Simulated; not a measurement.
# Ge4Ca2Be4I2O2Br2, a composed functional: a self-consistent calculation at fixed positions

Program: an electronic-structure code (development build), plane waves with its own PAW datasets. The cell is a stack of two films. It was generated, and needn't be a real material.

## Input

Lengths are in Å, energies in eV and positions fractional. Keys for the starting density, mixing and convergence are left out.

```yaml
crystal:
  lattice:
    - [10.051159, 0.00522, -0.004165]
    - [0.002098, 4.039678, 0.000148]
    - [-0.003115, 0.000275, 7.514769]
  atoms:
    - { symbol: Ge, position: [0.950944, 0.368184, 0.254351] }
    - { symbol: Ge, position: [0.240572, 0.910718, 0.121185] }
    - { symbol: Ca, position: [0.277125, 0.414176, 0.464276] }
    - { symbol: Ca, position: [0.79332, 0.884468, 0.456225] }
    - { symbol: Be, position: [0.728669, 0.362526, 0.109892] }
    - { symbol: Be, position: [0.464795, 0.927571, 0.272235] }
    - { symbol: Ge, position: [0.552845, 0.357215, 0.31756] }
    - { symbol: Ge, position: [0.642016, 0.917812, 0.078611] }
    - { symbol: Be, position: [0.119837, 0.393049, 0.060753] }
    - { symbol: Be, position: [0.077726, 0.873497, 0.326015] }
    - { symbol: I, position: [0.590132, 0.422703, 0.62994] }
    - { symbol: I, position: [0.47099, 0.91104, 0.917605] }
    - { symbol: O, position: [0.540558, 0.41395, 0.88383] }
    - { symbol: O, position: [0.502306, 0.897968, 0.661012] }
    - { symbol: Br, position: [0.860997, 0.399502, 0.742286] }
    - { symbol: Br, position: [0.197238, 0.887183, 0.811015] }
kpoints:
  mp_grid: { grid: [2, 5, 3], shift: [0.5, 0.5, 0.0] }
magnetization:
  spin_polarized: false
scf:
  occupations: { method: gaussian, width: 0.1398 }
  lower_state_search: "off"
hamiltonian:
  pseudopotentials: { kind: paw }
  xc: { exchange: r2scan, correlation: pbe }
basis:
  ecutwfc: 500
```

## Result

- Free energy: -42989.2872 eV per cell, -2686.8305 eV per atom (its zero depends on the PAW datasets)
- Energy extrapolated to zero smearing: -42989.2606 eV per cell
- Valence electrons: 144
- k-points at the start of the run: 15
- Spin: not polarised

Electrons near each atom are the smooth valence density's integral over a sphere (radii in Å: Ge 1.40, Ca 1.40, Be 1.31, I 1.40, O 0.95, Br 1.40). The spheres may overlap, only waves up to 11 Å⁻¹ are summed, and the values aren't ionic charges.

| Atom | Electrons |
|---|---|
| Ge 1 | 13.02 |
| Ge 2 | 13.18 |
| Ca 3 | 8.34 |
| Ca 4 | 8.43 |
| Be 5 | 2.02 |
| Be 6 | 2.26 |
| Ge 7 | 13.44 |
| Ge 8 | 13.83 |
| Be 9 | 1.64 |
| Be 10 | 1.75 |
| I 11 | 15.50 |
| I 12 | 15.74 |
| O 13 | 5.82 |
| O 14 | 5.80 |
| Br 15 | 6.16 |
| Br 16 | 6.23 |

Long-wave Fourier components of the smooth valence density, as its integral over the cell times exp(-iG·r), in electrons:

| h k l | d, Å | Re | Im |
|---|---|---|---|
| 1 0 0 | 10.051 | -40.1 | 10.8 |
| 0 0 1 | 7.515 | 5.89 | -10.1 |
| 1 0 -1 | 6.021 | -5.24 | 6.94 |
| 1 0 1 | 6.016 | -8.11 | -27.4 |
| 2 0 0 | 5.026 | 15.6 | -17.3 |
| 2 0 -1 | 4.179 | 2.02 | -12.6 |
| 2 0 1 | 4.176 | 3.24 | 0.93 |
| 0 1 0 | 4.040 | 3.17 | -3.31 |
| 0 0 2 | 3.757 | -4.06 | -4.32 |
| 1 1 0 | 3.750 | 2.63 | -14.1 |
| 1 -1 0 | 3.747 | -15.3 | -6.81 |
| 0 1 1 | 3.558 | 20.1 | 16.2 |
| 0 1 -1 | 3.558 | 36.7 | 17.3 |
| 1 0 -2 | 3.521 | -16.1 | -1.93 |

This state isn't known to be the ground state.
